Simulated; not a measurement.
# SrGd2O10, r2SCAN: a self-consistent calculation at fixed positions

Program: an electronic-structure code (development build), plane waves with its own PAW datasets. The system is an isolated atom, molecule or cluster in a periodic box.

## Input

Lengths are in Å, energies in eV and positions fractional. Keys for the starting density, mixing and convergence are left out.

```yaml
crystal:
  lattice:
    - [16.412422, 0.0, 0.0]
    - [0.0, 16.412422, 0.0]
    - [0.0, 0.0, 16.412422]
  atoms:
    - { symbol: Sr, position: [0.5, 0.5, 0.5] }
    - { symbol: Gd, position: [0.372665613, 0.627334387, 0.627334387] }
    - { symbol: O, position: [0.5, 0.627334387, 0.627334387] }
    - { symbol: O, position: [0.372665613, 0.5, 0.627334387] }
    - { symbol: O, position: [0.372665613, 0.627334387, 0.5] }
    - { symbol: O, position: [0.372665613, 0.627334387, 0.754668774] }
    - { symbol: O, position: [0.245331226, 0.627334387, 0.627334387] }
    - { symbol: O, position: [0.372665613, 0.754668774, 0.627334387] }
    - { symbol: Gd, position: [0.372665613, 0.372665613, 0.372665613] }
    - { symbol: O, position: [0.5, 0.372665613, 0.372665613] }
    - { symbol: O, position: [0.372665613, 0.372665613, 0.5] }
    - { symbol: O, position: [0.372665613, 0.5, 0.372665613] }
    - { symbol: O, position: [0.372665613, 0.245331226, 0.372665613] }
kpoints:
  mp_grid: { grid: [1, 1, 1], shift: [0.0, 0.0, 0.0] }
magnetization:
  spin_polarized: false
scf:
  occupations: { method: methfessel_paxton, width: 0.1034 }
  lower_state_search: standard
hamiltonian:
  pseudopotentials: { kind: paw }
  xc: r2scan
basis:
  ecutwfc: 500
```

## Result

- Free energy: -27891.1879 eV per cell, -2145.4760 eV per atom (its zero depends on the PAW datasets)
- Energy extrapolated to zero smearing: -27891.1701 eV per cell
- Valence electrons: 106
- k-points at the start of the run: 1
- Spin: not polarised

Electrons near each atom are the smooth valence density's integral over a sphere (radii in Å: Sr 1.40, Gd 1.40, O 0.95). The spheres may overlap, only waves up to 11 Å⁻¹ are summed, and the values aren't ionic charges.

| Atom | Electrons |
|---|---|
| Sr 1 | 7.84 |
| Gd 2 | 16.50 |
| O 3 | 5.38 |
| O 4 | 5.34 |
| O 5 | 5.35 |
| O 6 | 5.28 |
| O 7 | 5.28 |
| O 8 | 5.28 |
| Gd 9 | 16.21 |
| O 10 | 5.42 |
| O 11 | 5.39 |
| O 12 | 5.39 |
| O 13 | 5.33 |

Long-wave Fourier components of the smooth valence density, as its integral over the cell times exp(-iG·r), in electrons:

| h k l | d, Å | Re | Im |
|---|---|---|---|
| 0 0 1 | 16.412 | -74.6 | 10.5 |
| 0 1 0 | 16.412 | -70.1 | 8.76 |
| 1 0 0 | 16.412 | -74.7 | -61.3 |
| 0 1 1 | 11.605 | 10.7 | -10.1 |
| 0 1 -1 | 11.605 | 89.6 | 4.46 |
| 1 0 1 | 11.605 | 62.1 | 37.7 |
| 1 0 -1 | 11.605 | 44.6 | 45.7 |
| 1 1 0 | 11.605 | 57.7 | 35.7 |
| 1 -1 0 | 11.605 | 42.7 | 41.3 |
| 1 1 1 | 9.476 | -18.7 | 0.54 |
| 1 1 -1 | 9.476 | -60.2 | -53.3 |
| 1 -1 1 | 9.476 | -66.6 | -47.2 |
| 1 -1 -1 | 9.476 | -0.87 | -4.48 |
| 0 0 2 | 8.206 | 12.1 | -5.42 |

This state isn't known to be the ground state.
